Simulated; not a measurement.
# S4LiFe2, PBE: a self-consistent calculation at fixed positions

Program: an electronic-structure code (development build), plane waves with its own PAW datasets. The cell is a crystal's, with a point defect. It was generated, and needn't be a real material.

## Input

Lengths are in Å, energies in eV and positions fractional. Keys for the starting density, mixing and convergence are left out.

```yaml
crystal:
  lattice:
    - [4.94928, 2.830518, 0.017473]
    - [-1.703892, 2.924278, 0.001032]
    - [3.341513, -0.036099, 6.016726]
  atoms:
    - { symbol: S, position: [0.04601, 0.618091, 0.239574] }
    - { symbol: S, position: [0.547986, 0.108437, 0.230314] }
    - { symbol: S, position: [0.455344, 0.887455, 0.763726] }
    - { symbol: S, position: [0.95585, 0.388541, 0.761527] }
    - { symbol: Li, position: [0.236736, 0.766299, 0.510124] }
    - { symbol: Fe, position: [0.010682, 0.004176, 0.989139] }
    - { symbol: Fe, position: [0.491354, 0.498237, 0.012736] }
kpoints:
  mp_grid: { grid: [4, 6, 3], shift: [0.5, 0.0, 0.0] }
magnetization:
  spin_polarized: true
scf:
  occupations: { method: gaussian, width: 0.0509 }
hamiltonian:
  pseudopotentials: { kind: paw }
  xc: pbe
basis:
  ecutwfc: 420
```

## Result

- Free energy: -12777.1367 eV per cell, -1825.3052 eV per atom (its zero depends on the PAW datasets)
- Energy extrapolated to zero smearing: -12777.1333 eV per cell
- Valence electrons: 59
- k-points at the start of the run: 36
- Spin: collinear
- Total spin moment of the cell: about 3.1 μB

Electrons near each atom are the smooth valence density's integral over a sphere (radii in Å: S 1.32, Li 1.40, Fe 1.40). The spheres may overlap, only waves up to 11 Å⁻¹ are summed, and the values aren't ionic charges. The spin moments are the program's own, from other spheres that don't overlap.

| Atom | Electrons | Spin moment, μB |
|---|---|---|
| S 1 | 5.26 | 0.00 |
| S 2 | 5.34 | 0.01 |
| S 3 | 5.27 | 0.02 |
| S 4 | 5.33 | 0.02 |
| Li 5 | 2.97 | 0.00 |
| Fe 6 | 15.71 | 1.51 |
| Fe 7 | 15.76 | 1.47 |

Long-wave Fourier components of the smooth valence density, as its integral over the cell times exp(-iG·r), in electrons:

| h k l | d, Å | Re | Im |
|---|---|---|---|
| 0 0 1 | 6.008 | 28.1 | 0.02 |
| 1 0 1 | 5.163 | -0.29 | 2.77 |
| 1 0 0 | 5.139 | 0.21 | -4.04 |
| 1 0 2 | 3.287 | -0.02 | 0.44 |
| 1 0 -1 | 3.268 | -0.54 | -1.32 |
| 0 1 0 | 3.258 | 0.30 | 1.59 |
| 0 1 -1 | 3.257 | -0.04 | -4.05 |
| 0 0 2 | 3.004 | 14.1 | -0.67 |
| 1 -1 1 | 2.921 | 19.4 | 0.11 |
| 1 1 0 | 2.900 | 18.7 | -0.28 |
| 2 0 1 | 2.851 | 19.5 | -0.18 |
| 1 -1 2 | 2.629 | 25.7 | -0.26 |
| 1 -1 0 | 2.624 | 11.9 | -0.27 |
| 1 1 1 | 2.615 | 25.3 | -0.30 |

This state isn't known to be the ground state.
